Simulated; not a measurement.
# Ca4Pd4In2, a composed functional: a self-consistent calculation at fixed positions

Program: an electronic-structure code (development build), plane waves with its own PAW datasets. The cell is a known structure type with other elements put in, at an estimated volume. It was generated, and needn't be a real material.

## Input

Lengths are in Å, energies in eV and positions fractional. Keys for the starting density, mixing and convergence are left out.

```yaml
crystal:
  lattice:
    - [0.0, 5.821358, 0.0]
    - [5.057877, -2.910679, 0.0]
    - [1.894821, 0.0, -7.784675]
  atoms:
    - { symbol: Ca, position: [0.49104, 0.70288, 0.64786] }
    - { symbol: Ca, position: [0.78816, 0.29712, 0.85214] }
    - { symbol: Ca, position: [0.50896, 0.29712, 0.35214] }
    - { symbol: Ca, position: [0.21184, 0.70288, 0.14786] }
    - { symbol: Pd, position: [0.2688, 0.26626, 0.99699] }
    - { symbol: Pd, position: [0.00254, 0.73374, 0.50301] }
    - { symbol: Pd, position: [0.7312, 0.73374, 0.00301] }
    - { symbol: Pd, position: [0.99746, 0.26626, 0.49699] }
    - { symbol: In, position: [0.1345, 0.0, 0.75] }
    - { symbol: In, position: [0.8655, 0.0, 0.25] }
kpoints:
  mp_grid: { grid: [4, 4, 3], shift: [0.0, 0.5, 0.5] }
magnetization:
  spin_polarized: false
scf:
  occupations: { method: methfessel_paxton, width: 0.0699 }
  lower_state_search: "off"
hamiltonian:
  pseudopotentials: { kind: paw }
  xc: { exchange: { slater: 0.39, pbe: 0.61 }, correlation: pbe }
basis:
  ecutwfc: 420
```

## Result

- Free energy: -45825.2868 eV per cell, -4582.5287 eV per atom (its zero depends on the PAW datasets)
- Energy extrapolated to zero smearing: -45825.2872 eV per cell
- Valence electrons: 138
- k-points at the start of the run: 16
- Spin: not polarised

Electrons near each atom are the smooth valence density's integral over a sphere (radii in Å: Ca 1.40, Pd 1.40, In 1.40). The spheres may overlap, only waves up to 11 Å⁻¹ are summed, and the values aren't ionic charges.

| Atom | Electrons |
|---|---|
| Ca 1 | 8.43 |
| Ca 2 | 8.43 |
| Ca 3 | 8.43 |
| Ca 4 | 8.43 |
| Pd 5 | 17.31 |
| Pd 6 | 17.31 |
| Pd 7 | 17.31 |
| Pd 8 | 17.31 |
| In 9 | 11.65 |
| In 10 | 11.65 |

Long-wave Fourier components of the smooth valence density, as its integral over the cell times exp(-iG·r), in electrons:

| h k l | d, Å | Re | Im |
|---|---|---|---|
| 1 0 0 | 5.009 | 29.1 | 0.00 |
| 1 -1 0 | 5.009 | 29.1 | 0.00 |
| 0 1 0 | 4.914 | 5.50 | 0.00 |
| 1 0 1 | 4.464 | -17.4 | 0.00 |
| 1 -1 -1 | 4.464 | 17.4 | 0.00 |
| 1 0 -1 | 3.999 | -25.7 | 0.00 |
| 1 -1 1 | 3.999 | 25.7 | 0.00 |
| 0 0 2 | 3.892 | 29.1 | 0.00 |
| 0 1 2 | 3.478 | 4.74 | 0.00 |
| 1 0 2 | 3.270 | 2.82 | 0.00 |
| 1 -1 -2 | 3.270 | 2.82 | 0.00 |
| 2 -1 0 | 2.911 | -11.8 | 0.00 |
| 1 0 -2 | 2.908 | 22.5 | 0.00 |
| 1 -1 2 | 2.908 | 22.5 | 0.00 |

This state isn't known to be the ground state.
